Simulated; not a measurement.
# SrP2F2, a composed functional: a self-consistent calculation at fixed positions

Program: an electronic-structure code (development build), plane waves with its own PAW datasets. The cell is a known structure type with other elements put in, at an estimated volume. It was generated, and needn't be a real material.

## Input

Lengths are in Å, energies in eV and positions fractional. Keys for the starting density, mixing and convergence are left out.

```yaml
crystal:
  lattice:
    - [0.0, 3.850838, 0.0]
    - [3.850838, 0.0, 0.0]
    - [1.925419, 1.925419, -6.337259]
  atoms:
    - { symbol: Sr, position: [0.0, 0.0, 0.0] }
    - { symbol: P, position: [0.3607, 0.3607, 0.2786] }
    - { symbol: P, position: [0.6393, 0.6393, 0.7214] }
    - { symbol: F, position: [0.75, 0.25, 0.5] }
    - { symbol: F, position: [0.25, 0.75, 0.5] }
kpoints:
  mp_grid: { grid: [3, 3, 2], shift: [0, 0, 0] }
magnetization:
  spin_polarized: false
scf:
  occupations: { method: fermi_dirac }
hamiltonian:
  pseudopotentials: { kind: paw }
  xc:
    exchange: pbe
    correlation: pbe
    exx: { coeff: 0.278, omega: 0.29 }
basis:
  ecutwfc: 420
```

## Result

The hybrid ran on the mesh above. Its free energy and density were then corrected to a 5×5×3 mesh, by adding the change that a PBE run showed between the two meshes.

- Free energy: -6669.6511 eV per cell, -1333.9302 eV per atom (its zero depends on the PAW datasets)
- Valence electrons: 34
- k-points at the start of the run: 8
- Spin: not polarised

Electrons near each atom are the smooth valence density's integral over a sphere (radii in Å: Sr 1.40, P 1.39, F 0.96). The spheres may overlap, only waves up to 11 Å⁻¹ are summed, and the values aren't ionic charges.

| Atom | Electrons |
|---|---|
| Sr 1 | 8.03 |
| P 2 | 3.85 |
| P 3 | 3.85 |
| F 4 | 6.64 |
| F 5 | 6.64 |

Long-wave Fourier components of the smooth valence density, as its integral over the cell times exp(-iG·r), in electrons:

| h k l | d, Å | Re | Im |
|---|---|---|---|
| 0 0 1 | 6.337 | -6.66 | 0.00 |
| 0 1 0 | 3.684 | 2.52 | 0.00 |
| 0 1 1 | 3.684 | 2.52 | 0.00 |
| 1 0 0 | 3.684 | 2.52 | 0.00 |
| 1 0 1 | 3.684 | 2.52 | 0.00 |
| 0 0 2 | 3.169 | 12.7 | 0.00 |
| 0 1 2 | 2.846 | 6.69 | 0.00 |
| 0 1 -1 | 2.846 | 6.68 | 0.00 |
| 1 0 2 | 2.846 | 6.69 | 0.00 |
| 1 0 -1 | 2.846 | 6.68 | 0.00 |
| 1 1 1 | 2.723 | -3.87 | 0.00 |
| 1 -1 0 | 2.723 | -3.88 | 0.00 |
| 1 1 0 | 2.502 | 13.1 | 0.00 |
| 1 1 2 | 2.502 | 13.1 | 0.00 |

This state isn't known to be the ground state.
